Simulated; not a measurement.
# W2Os2O2, r2SCAN with spin-orbit coupling: a self-consistent calculation at fixed positions

Program: an electronic-structure code (development build), plane waves with its own PAW datasets. The cell is a known structure type with other elements put in, then strained and with its atoms displaced. It was generated, and needn't be a real material.

## Input

Lengths are in Å, energies in eV and positions fractional. Keys for the starting density, mixing and convergence are left out.

```yaml
crystal:
  lattice:
    - [3.335368, -0.051847, 0.117006]
    - [-0.051847, 3.253127, 0.018078]
    - [0.22461, 0.034703, 6.32606]
  atoms:
    - { symbol: W, position: [0.005354, 0.484788, 0.182617], spin: 1, spin_axis: [0.03548, 0.00548, 0.99936] }
    - { symbol: W, position: [0.50132, 0.014218, 0.810006], spin: 1, spin_axis: [0.03548, 0.00548, 0.99936] }
    - { symbol: Os, position: [0.994253, 0.461288, 0.608323], spin: 2, spin_axis: [0.03548, 0.00548, 0.99936] }
    - { symbol: Os, position: [0.507785, 0.962381, 0.383593], spin: 2, spin_axis: [0.03548, 0.00548, 0.99936] }
    - { symbol: O, position: [0.997918, 0.02277, 0.005316] }
    - { symbol: O, position: [0.522504, 0.522876, 0.981917] }
kpoints:
  mp_grid: { grid: [5, 6, 3], shift: [0.0, 0.0, 0.0] }
magnetization:
  noncollinear: true
  spin_orbit: true
scf:
  occupations: { method: fermi_dirac, width: 0.0385 }
hamiltonian:
  pseudopotentials: { kind: paw_fr }
  xc: r2scan
basis:
  ecutwfc: 500
```

## Result

- Free energy: -44625.3619 eV per cell, -7437.5603 eV per atom (its zero depends on the PAW datasets)
- Energy extrapolated to zero smearing: -44625.3557 eV per cell
- Valence electrons: 72
- k-points at the start of the run: 90
- Spin: spinor wavefunctions, with every site's spin moment under 0.01 μB

Electrons near each atom are the smooth valence density's integral over a sphere (radii in Å: W 1.40, Os 1.40, O 0.95). The spheres may overlap, only waves up to 11 Å⁻¹ are summed, and the values aren't ionic charges.

| Atom | Electrons |
|---|---|
| W 1 | 13.18 |
| W 2 | 13.25 |
| Os 3 | 15.27 |
| Os 4 | 15.23 |
| O 5 | 6.03 |
| O 6 | 6.02 |

Long-wave Fourier components of the smooth valence density, as its integral over the cell times exp(-iG·r), in electrons:

| h k l | d, Å | Re | Im |
|---|---|---|---|
| 0 0 1 | 6.314 | -0.94 | 0.12 |
| 1 0 0 | 3.328 | 0.05 | 1.40 |
| 0 1 0 | 3.252 | 0.03 | -1.56 |
| 0 0 2 | 3.157 | 0.93 | 0.35 |
| 1 0 1 | 3.034 | -0.18 | -2.35 |
| 0 1 1 | 2.906 | 2.64 | 0.84 |
| 0 1 -1 | 2.876 | -2.60 | -1.56 |
| 1 0 -1 | 2.862 | 0.31 | 2.15 |
| 1 0 2 | 2.376 | 0.80 | -21.3 |
| 1 -1 0 | 2.364 | -16.3 | 4.15 |
| 1 1 0 | 2.289 | -15.5 | -4.29 |
| 0 1 2 | 2.280 | -4.10 | 18.8 |
| 0 1 -2 | 2.251 | 2.31 | -17.4 |
| 1 -1 1 | 2.244 | 13.8 | -1.30 |

This state isn't known to be the ground state.
